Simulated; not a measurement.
# SmHg3, a composed functional: a self-consistent calculation at fixed positions

Program: an electronic-structure code (development build), plane waves with its own PAW datasets. The cell is a known structure type with other elements put in, at an estimated volume. It was generated, and needn't be a real material.

## Input

Lengths are in Å, energies in eV and positions fractional. Keys for the starting density, mixing and convergence are left out.

```yaml
crystal:
  lattice:
    - [4.689786, 0.0, 0.0]
    - [0.0, 4.689786, 0.0]
    - [0.0, 0.0, 4.689786]
  atoms:
    - { symbol: Sm, position: [0.0, 0.0, 0.0] }
    - { symbol: Hg, position: [0.0, 0.5, 0.5] }
    - { symbol: Hg, position: [0.5, 0.0, 0.5] }
    - { symbol: Hg, position: [0.5, 0.5, 0.0] }
kpoints:
  mp_grid: { grid: [4, 4, 4], shift: [0.5, 0.5, 0.5] }
magnetization:
  spin_polarized: false
scf:
  occupations: { method: fermi_dirac }
  lower_state_search: standard
hamiltonian:
  pseudopotentials: { kind: paw }
  xc: { exchange: r2scan, correlation: pbe }
basis:
  ecutwfc: 500
```

## Result

- Free energy: -49731.8804 eV per cell, -12432.9701 eV per atom (its zero depends on the PAW datasets)
- Energy extrapolated to zero smearing: -49731.7868 eV per cell
- Valence electrons: 76
- k-points at the start of the run: 32 (the crystal's symmetry wasn't imposed)
- Spin: not polarised

Electrons near each atom are the smooth valence density's integral over a sphere (radii in Å: Sm 1.40, Hg 1.40). The spheres may overlap, only waves up to 11 Å⁻¹ are summed, and the values aren't ionic charges.

| Atom | Electrons |
|---|---|
| Sm 1 | 13.65 |
| Hg 2 | 18.59 |
| Hg 3 | 18.59 |
| Hg 4 | 18.59 |

Long-wave Fourier components of the smooth valence density, as its integral over the cell times exp(-iG·r), in electrons:

| h k l | d, Å | Re | Im |
|---|---|---|---|
| 0 0 1 | 4.690 | -4.38 | 0.00 |
| 0 1 0 | 4.690 | -4.38 | 0.00 |
| 1 0 0 | 4.690 | -4.38 | 0.00 |
| 0 1 1 | 3.316 | -4.08 | 0.00 |
| 0 1 -1 | 3.316 | -4.08 | 0.00 |
| 1 0 1 | 3.316 | -4.08 | 0.00 |
| 1 0 -1 | 3.316 | -4.08 | 0.00 |
| 1 1 0 | 3.316 | -4.08 | 0.00 |
| 1 -1 0 | 3.316 | -4.08 | 0.00 |
| 1 1 1 | 2.708 | 42.0 | 0.00 |
| 1 1 -1 | 2.708 | 42.0 | 0.00 |
| 1 -1 1 | 2.708 | 42.0 | 0.00 |
| 1 -1 -1 | 2.708 | 42.0 | 0.00 |
| 0 0 2 | 2.345 | 35.7 | 0.00 |

This state isn't known to be the ground state.
